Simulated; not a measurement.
# LuO8V2K3Rh, PBE +U: a self-consistent calculation at fixed positions

Program: an electronic-structure code (development build), plane waves with its own PAW datasets. The cell is a crystal's, with a point defect. It was generated, and needn't be a real material.

## Input

Lengths are in Å, energies in eV and positions fractional. Keys for the starting density, mixing and convergence are left out.

```yaml
crystal:
  lattice:
    - [6.013669, -0.168278, 0.097941]
    - [-3.152568, 5.318604, -0.19855]
    - [0.126763, -0.223548, 8.049229]
  atoms:
    - { symbol: Lu, position: [0.005584, 0.999411, 0.504951], spin: 0.0 }
    - { symbol: O, position: [0.698171, 0.344937, 0.036514], spin: 0.0 }
    - { symbol: O, position: [0.33101, 0.673515, 0.961661], spin: 0.0 }
    - { symbol: V, position: [0.66239, 0.328046, 0.257561], spin: 2.0 }
    - { symbol: V, position: [0.319847, 0.651651, 0.752008], spin: 2.0 }
    - { symbol: K, position: [0.001469, 0.993278, 0.997747], spin: 0.0 }
    - { symbol: O, position: [0.355473, 0.175477, 0.330823], spin: 0.0 }
    - { symbol: O, position: [0.843548, 0.172984, 0.338037], spin: 0.0 }
    - { symbol: O, position: [0.82957, 0.657588, 0.32902], spin: 0.0 }
    - { symbol: O, position: [0.151002, 0.336812, 0.677609], spin: 0.0 }
    - { symbol: O, position: [0.161725, 0.804472, 0.668464], spin: 0.0 }
    - { symbol: O, position: [0.65367, 0.833483, 0.664381], spin: 0.0 }
    - { symbol: K, position: [0.670172, 0.337254, 0.713084], spin: 0.0 }
    - { symbol: K, position: [0.334989, 0.668916, 0.296163], spin: 0.0 }
    - { symbol: Rh, position: [0.450272, 0.487193, 0.957169], spin: 1.0 }
kpoints:
  mp_grid: { grid: [4, 4, 3], shift: [0.5, 0.5, 0.5] }
magnetization:
  spin_polarized: true
scf:
  occupations: { method: gaussian, width: 0.032 }
hamiltonian:
  pseudopotentials: { kind: paw }
  xc: pbe
  hubbard:
    projectors: all-electron-ortho-atomic
    sites:
      - { species: Rh, l: d, u_eff: 2.14 }
      - { species: V, l: d, u_eff: 4.19 }
      - { species: O, l: p, u_eff: 6.49 }
total_charge: -2
basis:
  ecutwfc: 420
```

## Result

- Free energy: -36077.3888 eV per cell, -2405.1593 eV per atom (its zero depends on the PAW datasets)
- Energy extrapolated to zero smearing: -36077.3888 eV per cell
- Valence electrons: 145
- k-points at the start of the run: 24
- Spin: collinear
- Total spin moment of the cell: about 3.0 μB

Electrons near each atom are the smooth valence density's integral over a sphere (radii in Å: Lu 1.40, O 0.95, V 1.40, K 1.40, Rh 1.40). The spheres may overlap, only waves up to 11 Å⁻¹ are summed, and the values aren't ionic charges. The spin moments are the program's own, from other spheres that don't overlap.

| Atom | Electrons | Spin moment, μB |
|---|---|---|
| Lu 1 | 22.95 | 0.00 |
| O 2 | 5.78 | 0.00 |
| O 3 | 6.16 | 0.08 |
| V 4 | 13.92 | 0.73 |
| V 5 | 14.42 | 0.73 |
| K 6 | 7.89 | 0.00 |
| O 7 | 5.90 | -0.02 |
| O 8 | 5.74 | 0.00 |
| O 9 | 5.83 | 0.00 |
| O 10 | 5.88 | -0.01 |
| O 11 | 5.79 | 0.01 |
| O 12 | 5.80 | -0.01 |
| K 13 | 7.94 | 0.00 |
| K 14 | 7.88 | 0.00 |
| Rh 15 | 17.28 | 0.45 |

Long-wave Fourier components of the smooth valence density, as its integral over the cell times exp(-iG·r), in electrons:

| h k l | d, Å | Re | Im |
|---|---|---|---|
| 0 0 1 | 8.037 | -10.4 | 5.47 |
| 1 -1 0 | 5.333 | 21.9 | 3.31 |
| 0 1 0 | 5.222 | -6.21 | -0.89 |
| 1 0 0 | 5.087 | -1.38 | -4.64 |
| 1 -1 1 | 4.559 | -25.4 | 6.74 |
| 0 1 -1 | 4.493 | -16.0 | 3.78 |
| 1 -1 -1 | 4.336 | 12.0 | 0.06 |
| 1 0 -1 | 4.302 | -49.2 | -2.65 |
| 1 0 1 | 4.295 | -12.4 | -4.95 |
| 0 1 1 | 4.273 | -48.8 | -4.96 |
| 0 0 2 | 4.018 | -0.39 | 7.69 |
| 1 -1 2 | 3.297 | 37.9 | 6.47 |
| 0 1 -2 | 3.273 | 20.6 | 7.82 |
| 1 0 -2 | 3.156 | 17.6 | 5.27 |

This state isn't known to be the ground state.
